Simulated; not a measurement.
# Bi2Pb2Os2S3, a composed functional: a self-consistent calculation at fixed positions

Program: an electronic-structure code (development build), plane waves with its own PAW datasets. The cell is a known structure type with other elements put in, then strained and with its atoms displaced. It was generated, and needn't be a real material.

## Input

Lengths are in Å, energies in eV and positions fractional. Keys for the starting density, mixing and convergence are left out.

```yaml
crystal:
  lattice:
    - [2.027712, 3.509036, -0.025717]
    - [-2.015646, 3.50207, -0.013822]
    - [-0.047332, -0.090837, 16.172316]
  atoms:
    - { symbol: Bi, position: [0.985049, 0.021987, 0.197826] }
    - { symbol: Bi, position: [0.969665, 0.026768, 0.801363] }
    - { symbol: Pb, position: [0.354499, 0.291879, 0.603831] }
    - { symbol: Pb, position: [0.631586, 0.682687, 0.409117] }
    - { symbol: Os, position: [0.343611, 0.34857, 0.917284] }
    - { symbol: Os, position: [0.679336, 0.682098, 0.087653] }
    - { symbol: S, position: [0.282766, 0.37341, 0.289798] }
    - { symbol: S, position: [0.692856, 0.652245, 0.70011] }
    - { symbol: S, position: [0.026098, 0.96585, 0.507091] }
kpoints:
  mp_grid: { grid: [3, 3, 1], shift: [0, 0, 0] }
magnetization:
  spin_polarized: false
scf:
  occupations: { method: fermi_dirac, width: 0.0392 }
hamiltonian:
  pseudopotentials: { kind: paw }
  xc:
    exchange: pbe
    correlation: pbe
    exx: { coeff: 0.187, omega: 0.255 }
basis:
  ecutwfc: 420
```

## Result

The hybrid ran on the mesh above. Its free energy and density were then corrected to a 5×5×2 mesh, by adding the change that a PBE run showed between the two meshes.

- Free energy: -74085.8602 eV per cell, -8231.7622 eV per atom (its zero depends on the PAW datasets)
- Valence electrons: 108
- k-points at the start of the run: 5
- Spin: not polarised

Electrons near each atom are the smooth valence density's integral over a sphere (radii in Å: Bi 1.40, Pb 1.40, Os 1.40, S 1.32). The spheres may overlap, only waves up to 11 Å⁻¹ are summed, and the values aren't ionic charges.

| Atom | Electrons |
|---|---|
| Bi 1 | 12.75 |
| Bi 2 | 12.72 |
| Pb 3 | 11.99 |
| Pb 4 | 11.92 |
| Os 5 | 14.25 |
| Os 6 | 14.30 |
| S 7 | 5.31 |
| S 8 | 5.37 |
| S 9 | 5.39 |

Long-wave Fourier components of the smooth valence density, as its integral over the cell times exp(-iG·r), in electrons:

| h k l | d, Å | Re | Im |
|---|---|---|---|
| 0 0 1 | 16.171 | 4.96 | 0.67 |
| 0 0 2 | 8.086 | -2.54 | -2.30 |
| 0 0 3 | 5.390 | -12.7 | 0.48 |
| 0 0 4 | 4.043 | -14.7 | 2.89 |
| 1 0 0 | 3.508 | -1.89 | 2.17 |
| 1 1 0 | 3.505 | -1.19 | 0.70 |
| 0 1 0 | 3.497 | 0.86 | -1.17 |
| 1 0 -1 | 3.436 | -6.63 | 2.75 |
| 1 1 -1 | 3.434 | 14.2 | 2.20 |
| 1 0 1 | 3.420 | 13.0 | 0.81 |
| 0 1 -1 | 3.419 | -14.0 | -1.45 |
| 0 1 1 | 3.418 | 13.2 | -0.74 |
| 1 1 1 | 3.418 | -10.9 | 3.28 |
| 0 0 5 | 3.234 | 6.56 | -1.91 |

This state isn't known to be the ground state.
